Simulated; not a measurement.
# Ir4V4, PBE: a self-consistent calculation at fixed positions

Program: an electronic-structure code (development build), plane waves with its own PAW datasets. The cell is disordered. It was generated, and needn't be a real material.

## Input

Lengths are in Å, energies in eV and positions fractional. Keys for the starting density, mixing and convergence are left out.

```yaml
crystal:
  lattice:
    - [5.135206, -0.010964, 0.194249]
    - [-0.160356, 4.347549, 1.347477]
    - [-0.917584, -0.528414, 4.776935]
  atoms:
    - { symbol: Ir, position: [0.95371, 0.025959, 0.804552] }
    - { symbol: Ir, position: [0.074131, 0.531514, 0.795458] }
    - { symbol: Ir, position: [0.532718, 0.299334, 0.476296] }
    - { symbol: Ir, position: [0.066157, 0.324913, 0.384488] }
    - { symbol: V, position: [0.484687, 0.808432, 0.767637] }
    - { symbol: V, position: [0.683459, 0.317359, 0.024059] }
    - { symbol: V, position: [0.324408, 0.864689, 0.214519] }
    - { symbol: V, position: [0.810912, 0.788462, 0.249605] }
kpoints:
  mp_grid: { grid: [4, 4, 4], shift: [0.5, 0.0, 0.0] }
magnetization:
  spin_polarized: false
scf:
  occupations: { method: gaussian, width: 0.2475 }
  lower_state_search: "off"
hamiltonian:
  pseudopotentials: { kind: paw }
  xc: pbe
basis:
  ecutwfc: 420
```

## Result

- Free energy: -59388.7427 eV per cell, -7423.5928 eV per atom (its zero depends on the PAW datasets)
- Energy extrapolated to zero smearing: -59388.6109 eV per cell
- Valence electrons: 120
- k-points at the start of the run: 32
- Spin: not polarised

Electrons near each atom are the smooth valence density's integral over a sphere (radii in Å: Ir 1.40, V 1.40). The spheres may overlap, only waves up to 11 Å⁻¹ are summed, and the values aren't ionic charges.

| Atom | Electrons |
|---|---|
| Ir 1 | 16.81 |
| Ir 2 | 16.59 |
| Ir 3 | 16.38 |
| Ir 4 | 16.67 |
| V 5 | 12.66 |
| V 6 | 12.90 |
| V 7 | 12.46 |
| V 8 | 12.69 |

Long-wave Fourier components of the smooth valence density, as its integral over the cell times exp(-iG·r), in electrons:

| h k l | d, Å | Re | Im |
|---|---|---|---|
| 1 0 0 | 5.080 | 8.66 | 4.33 |
| 0 0 1 | 4.749 | -0.96 | 2.62 |
| 0 1 0 | 4.469 | -1.06 | -5.61 |
| 1 0 -1 | 3.758 | 2.45 | 0.41 |
| 0 1 1 | 3.617 | 3.14 | 12.4 |
| 1 1 0 | 3.361 | 1.76 | -1.04 |
| 1 -1 0 | 3.351 | -10.1 | 5.59 |
| 1 0 1 | 3.238 | 5.56 | 13.2 |
| 1 -1 -1 | 3.113 | 5.25 | 2.75 |
| 0 1 -1 | 2.983 | 7.39 | 11.3 |
| 1 1 1 | 2.804 | 5.92 | 1.80 |
| 1 1 -1 | 2.686 | 13.7 | -9.66 |
| 2 0 0 | 2.540 | 17.6 | -4.58 |
| 1 -1 1 | 2.472 | -17.8 | -4.39 |

This state isn't known to be the ground state.
